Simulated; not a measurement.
# NbO6H6, PBE: a self-consistent calculation at fixed positions

Program: an electronic-structure code (development build), plane waves with its own PAW datasets. The system is an isolated atom, molecule or cluster in a periodic box.

## Input

Lengths are in Å, energies in eV and positions fractional. Keys for the starting density, mixing and convergence are left out.

```yaml
crystal:
  lattice:
    - [15.478124, 0.0, 0.0]
    - [0.0, 15.698818, 0.0]
    - [0.0, 0.0, 15.300176]
  atoms:
    - { symbol: Nb, position: [0.470639682, 0.505856285, 0.475815797], spin: 1 }
    - { symbol: O, position: [0.432255862, 0.410944242, 0.368366529] }
    - { symbol: H, position: [0.46387154, 0.359012554, 0.370351392] }
    - { symbol: O, position: [0.568607057, 0.57744272, 0.381859242] }
    - { symbol: H, position: [0.631409997, 0.552462692, 0.382764156] }
    - { symbol: O, position: [0.505064973, 0.602334909, 0.59174587] }
    - { symbol: H, position: [0.553772979, 0.588516149, 0.631633471] }
    - { symbol: O, position: [0.368583794, 0.442590006, 0.570522365] }
    - { symbol: H, position: [0.391909382, 0.394010477, 0.613798923] }
    - { symbol: O, position: [0.576936337, 0.413203385, 0.530337293] }
    - { symbol: H, position: [0.635868484, 0.415344176, 0.50079566] }
    - { symbol: O, position: [0.364131516, 0.600815541, 0.431710266] }
    - { symbol: H, position: [0.382314446, 0.640987446, 0.388620072] }
kpoints:
  mp_grid: { grid: [1, 1, 1], shift: [0.0, 0.0, 0.0] }
magnetization:
  spin_polarized: true
scf:
  occupations: { method: fermi_dirac, width: 0.0279 }
hamiltonian:
  pseudopotentials: { kind: paw }
  xc: pbe
total_charge: 1
basis:
  ecutwfc: 420
```

## Result

- Free energy: -8038.1558 eV per cell, -618.3197 eV per atom (its zero depends on the PAW datasets)
- Energy extrapolated to zero smearing: -8038.1349 eV per cell
- Valence electrons: 54
- k-points at the start of the run: 1
- Spin: collinear
- Total spin moment of the cell: about -2.0 μB

Electrons near each atom are the smooth valence density's integral over a sphere (radii in Å: Nb 1.40, O 0.95, H 0.66). The spheres may overlap, only waves up to 11 Å⁻¹ are summed, and the values aren't ionic charges. The spin moments are the program's own, from other spheres that don't overlap.

| Atom | Electrons | Spin moment, μB |
|---|---|---|
| Nb 1 | 10.52 | 0.27 |
| O 2 | 5.64 | -0.11 |
| H 3 | 1.08 | 0.00 |
| O 4 | 5.53 | -0.17 |
| H 5 | 0.85 | 0.00 |
| O 6 | 5.56 | -0.20 |
| H 7 | 0.97 | 0.00 |
| O 8 | 5.49 | -0.22 |
| H 9 | 0.79 | 0.00 |
| O 10 | 5.59 | -0.10 |
| H 11 | 0.91 | 0.00 |
| O 12 | 5.63 | -0.10 |
| H 13 | 1.06 | 0.00 |

Long-wave Fourier components of the smooth valence density, as its integral over the cell times exp(-iG·r), in electrons:

| h k l | d, Å | Re | Im |
|---|---|---|---|
| 0 1 0 | 15.699 | -46.8 | 1.80 |
| 1 0 0 | 15.478 | -46.1 | -8.01 |
| 0 0 1 | 15.300 | -46.1 | -6.38 |
| 1 1 0 | 11.022 | 40.1 | 5.28 |
| 1 -1 0 | 11.022 | 40.0 | 8.49 |
| 0 1 1 | 10.957 | 40.9 | 4.04 |
| 0 1 -1 | 10.957 | 39.4 | -6.81 |
| 1 0 1 | 10.881 | 38.2 | 12.3 |
| 1 0 -1 | 10.881 | 40.4 | 1.45 |
| 1 1 1 | 8.943 | -34.3 | -9.52 |
| 1 1 -1 | 8.943 | -35.9 | 0.04 |
| 1 -1 1 | 8.943 | -33.3 | -11.9 |
| 1 -1 -1 | 8.943 | -33.9 | -2.53 |
| 0 2 0 | 7.849 | 28.6 | -2.24 |

This state isn't known to be the ground state.
